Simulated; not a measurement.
# Eu2Sr3B5, r2SCAN: a self-consistent calculation at fixed positions

Program: an electronic-structure code (development build), plane waves with its own PAW datasets. The cell is a known structure type with other elements put in, then strained and with its atoms displaced. It was generated, and needn't be a real material.

## Input

Lengths are in Å, energies in eV and positions fractional. Keys for the starting density, mixing and convergence are left out.

```yaml
crystal:
  lattice:
    - [0.004507, 4.452924, 0.002679]
    - [0.703923, -2.22225, 5.79111]
    - [7.220813, -2.219123, 0.00046]
  atoms:
    - { symbol: Eu, position: [0.050176, 0.432936, 0.231646], spin: 7.0 }
    - { symbol: Eu, position: [0.386103, 0.560309, 0.772969], spin: 7.0 }
    - { symbol: Sr, position: [0.86266, 0.859259, 0.403946] }
    - { symbol: Sr, position: [0.602095, 0.123407, 0.596223] }
    - { symbol: B, position: [0.467012, 0.064222, 0.884165] }
    - { symbol: B, position: [0.521421, 0.928695, 0.118833] }
    - { symbol: Sr, position: [0.002964, 0.001528, 0.006225] }
    - { symbol: B, position: [0.722471, 0.491588, 0.492689] }
    - { symbol: B, position: [0.355592, 0.977692, 0.311517] }
    - { symbol: B, position: [0.068897, 0.01869, 0.688432] }
kpoints:
  mp_grid: { grid: [5, 3, 3], shift: [0.5, 0.5, 0.0] }
magnetization:
  spin_polarized: true
scf:
  occupations: { method: fermi_dirac }
hamiltonian:
  pseudopotentials: { kind: paw }
  xc: r2scan
basis:
  ecutwfc: 500
```

## Result

- Free energy: -28993.6190 eV per cell, -2899.3619 eV per atom (its zero depends on the PAW datasets)
- Energy extrapolated to zero smearing: -28993.4912 eV per cell
- Valence electrons: 79
- k-points at the start of the run: 23
- Spin: collinear
- Total spin moment of the cell: about 14.3 μB

Electrons near each atom are the smooth valence density's integral over a sphere (radii in Å: Eu 1.40, Sr 1.40, B 1.15). The spheres may overlap, only waves up to 11 Å⁻¹ are summed, and the values aren't ionic charges. The spin moments are the program's own, from other spheres that don't overlap.

| Atom | Electrons | Spin moment, μB |
|---|---|---|
| Eu 1 | 14.78 | 6.79 |
| Eu 2 | 14.77 | 6.84 |
| Sr 3 | 8.75 | -0.01 |
| Sr 4 | 8.75 | 0.01 |
| B 5 | 2.92 | 0.03 |
| B 6 | 2.94 | -0.06 |
| Sr 7 | 8.64 | 0.01 |
| B 8 | 2.62 | -0.02 |
| B 9 | 2.81 | -0.11 |
| B 10 | 2.80 | 0.05 |

Long-wave Fourier components of the smooth valence density, as its integral over the cell times exp(-iG·r), in electrons:

| h k l | d, Å | Re | Im |
|---|---|---|---|
| 0 0 1 | 7.170 | -2.52 | -0.55 |
| 0 1 0 | 5.792 | -0.55 | -0.03 |
| 0 1 1 | 4.799 | -2.52 | -0.26 |
| 0 1 -1 | 4.260 | 2.19 | -0.22 |
| 1 0 0 | 4.043 | 3.86 | -3.74 |
| 1 -1 -1 | 4.036 | 4.44 | -4.11 |
| 1 -1 0 | 3.947 | 0.29 | 13.4 |
| 1 0 -1 | 3.946 | -0.33 | 12.7 |
| 0 0 2 | 3.585 | -12.5 | 0.34 |
| 0 1 2 | 3.228 | 14.3 | -1.06 |
| 1 0 1 | 3.210 | 7.07 | -27.2 |
| 1 -1 -2 | 3.203 | 6.62 | -26.2 |
| 1 -1 1 | 3.073 | 1.07 | 13.1 |
| 1 0 -2 | 3.069 | 0.41 | 13.9 |

This state isn't known to be the ground state.
